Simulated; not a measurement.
# Mn4Ge4, a composed functional: a self-consistent calculation at fixed positions

Program: an electronic-structure code (development build), plane waves with its own PAW datasets. The cell is a known structure type with other elements put in, then strained and with its atoms displaced. It was generated, and needn't be a real material.

## Input

Lengths are in Å, energies in eV and positions fractional. Keys for the starting density, mixing and convergence are left out.

```yaml
crystal:
  lattice:
    - [4.811853, -0.104344, 0.121365]
    - [-0.104344, 4.526893, -0.044047]
    - [0.121365, -0.044047, 4.720467]
  atoms:
    - { symbol: Mn, position: [0.096207, 0.160666, 0.158697] }
    - { symbol: Mn, position: [0.373984, 0.846648, 0.614377] }
    - { symbol: Mn, position: [0.681009, 0.322026, 0.843591] }
    - { symbol: Mn, position: [0.86017, 0.636274, 0.365875] }
    - { symbol: Ge, position: [0.86478, 0.81664, 0.837988] }
    - { symbol: Ge, position: [0.662263, 0.201106, 0.364507] }
    - { symbol: Ge, position: [0.370556, 0.643519, 0.159513] }
    - { symbol: Ge, position: [0.16894, 0.29711, 0.593785] }
kpoints:
  mp_grid: { grid: [2, 2, 2], shift: [0, 0, 0] }
magnetization:
  spin_polarized: false
scf:
  occupations: { method: fermi_dirac }
hamiltonian:
  pseudopotentials: { kind: paw }
  xc:
    exchange: pbe
    correlation: pbe
    exx: { coeff: 0.282, omega: 0.208 }
basis:
  ecutwfc: 420
```

## Result

The hybrid ran on the mesh above. Its free energy and density were then corrected to a 4×4×4 mesh, by adding the change that a PBE run showed between the two meshes.

- Free energy: -32765.4320 eV per cell, -4095.6790 eV per atom (its zero depends on the PAW datasets)
- Valence electrons: 116
- k-points at the start of the run: 8
- Spin: not polarised

Electrons near each atom are the smooth valence density's integral over a sphere (radii in Å: Mn 1.40, Ge 1.40). The spheres may overlap, only waves up to 11 Å⁻¹ are summed, and the values aren't ionic charges.

| Atom | Electrons |
|---|---|
| Mn 1 | 15.14 |
| Mn 2 | 14.98 |
| Mn 3 | 14.98 |
| Mn 4 | 15.14 |
| Ge 5 | 13.39 |
| Ge 6 | 13.79 |
| Ge 7 | 13.29 |
| Ge 8 | 13.57 |

Long-wave Fourier components of the smooth valence density, as its integral over the cell times exp(-iG·r), in electrons:

| h k l | d, Å | Re | Im |
|---|---|---|---|
| 1 0 0 | 4.804 | 3.65 | 5.18 |
| 0 0 1 | 4.715 | -9.15 | -3.45 |
| 0 1 0 | 4.523 | -2.22 | -4.63 |
| 1 0 1 | 3.453 | -0.70 | 0.59 |
| 1 -1 0 | 3.368 | -0.57 | -1.33 |
| 0 1 -1 | 3.293 | 2.22 | -4.79 |
| 1 0 -1 | 3.284 | 6.06 | 7.63 |
| 0 1 1 | 3.236 | -2.64 | 6.13 |
| 1 1 0 | 3.223 | 4.09 | -8.54 |
| 1 -1 1 | 2.805 | 18.4 | 0.89 |
| 1 1 1 | 2.688 | 13.1 | -0.34 |
| 1 -1 -1 | 2.680 | 6.13 | 4.02 |
| 1 1 -1 | 2.635 | 19.7 | 6.31 |
| 2 0 0 | 2.402 | -14.1 | 4.64 |

This state isn't known to be the ground state.
